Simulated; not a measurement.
# TlSc3B, r2SCAN: a self-consistent calculation at fixed positions

Program: an electronic-structure code (development build), plane waves with its own PAW datasets. The cell is disordered. It was generated, and needn't be a real material.

## Input

Lengths are in Å, energies in eV and positions fractional. Keys for the starting density, mixing and convergence are left out.

```yaml
crystal:
  lattice:
    - [4.947263, -0.071386, -0.288761]
    - [0.167504, 4.188639, 0.490748]
    - [0.694704, -0.47212, 4.364784]
  atoms:
    - { symbol: Tl, position: [0.529754, 0.723328, 0.565048] }
    - { symbol: Sc, position: [0.683842, 0.388155, 0.048437] }
    - { symbol: Sc, position: [0.047877, 0.770107, 0.337674] }
    - { symbol: Sc, position: [0.210224, 0.226442, 0.758588] }
    - { symbol: B, position: [0.46916, 0.895421, 0.076217] }
kpoints:
  mp_grid: { grid: [4, 4, 4], shift: [0.0, 0.0, 0.0] }
magnetization:
  spin_polarized: false
scf:
  occupations: { method: gaussian, width: 0.0369 }
  lower_state_search: "off"
hamiltonian:
  pseudopotentials: { kind: paw }
  xc: r2scan
basis:
  ecutwfc: 500
```

## Result

- Free energy: -18033.7212 eV per cell, -3606.7442 eV per atom (its zero depends on the PAW datasets)
- Energy extrapolated to zero smearing: -18033.7189 eV per cell
- Valence electrons: 49
- k-points at the start of the run: 36
- Spin: not polarised

Electrons near each atom are the smooth valence density's integral over a sphere (radii in Å: Tl 1.40, Sc 1.40, B 1.15). The spheres may overlap, only waves up to 11 Å⁻¹ are summed, and the values aren't ionic charges.

| Atom | Electrons |
|---|---|
| Tl 1 | 11.87 |
| Sc 2 | 9.80 |
| Sc 3 | 9.74 |
| Sc 4 | 9.72 |
| B 5 | 2.82 |

Long-wave Fourier components of the smooth valence density, as its integral over the cell times exp(-iG·r), in electrons:

| h k l | d, Å | Re | Im |
|---|---|---|---|
| 1 0 0 | 4.931 | -5.26 | -1.65 |
| 0 0 1 | 4.422 | -2.71 | 1.43 |
| 0 1 0 | 4.220 | -3.85 | 5.23 |
| 1 0 1 | 3.469 | 5.69 | -0.35 |
| 1 1 0 | 3.233 | 1.38 | -8.14 |
| 1 -1 0 | 3.179 | 4.66 | -4.73 |
| 1 0 -1 | 3.139 | -6.29 | 9.94 |
| 0 1 1 | 3.073 | 5.21 | -12.6 |
| 0 1 -1 | 3.033 | -10.9 | -13.9 |
| 1 1 1 | 2.710 | 10.5 | -8.96 |
| 1 -1 1 | 2.651 | -12.3 | 1.28 |
| 1 1 -1 | 2.521 | -4.70 | 7.61 |
| 1 -1 -1 | 2.517 | 5.09 | -14.2 |
| 2 0 0 | 2.465 | 1.87 | -10.9 |

This state isn't known to be the ground state.
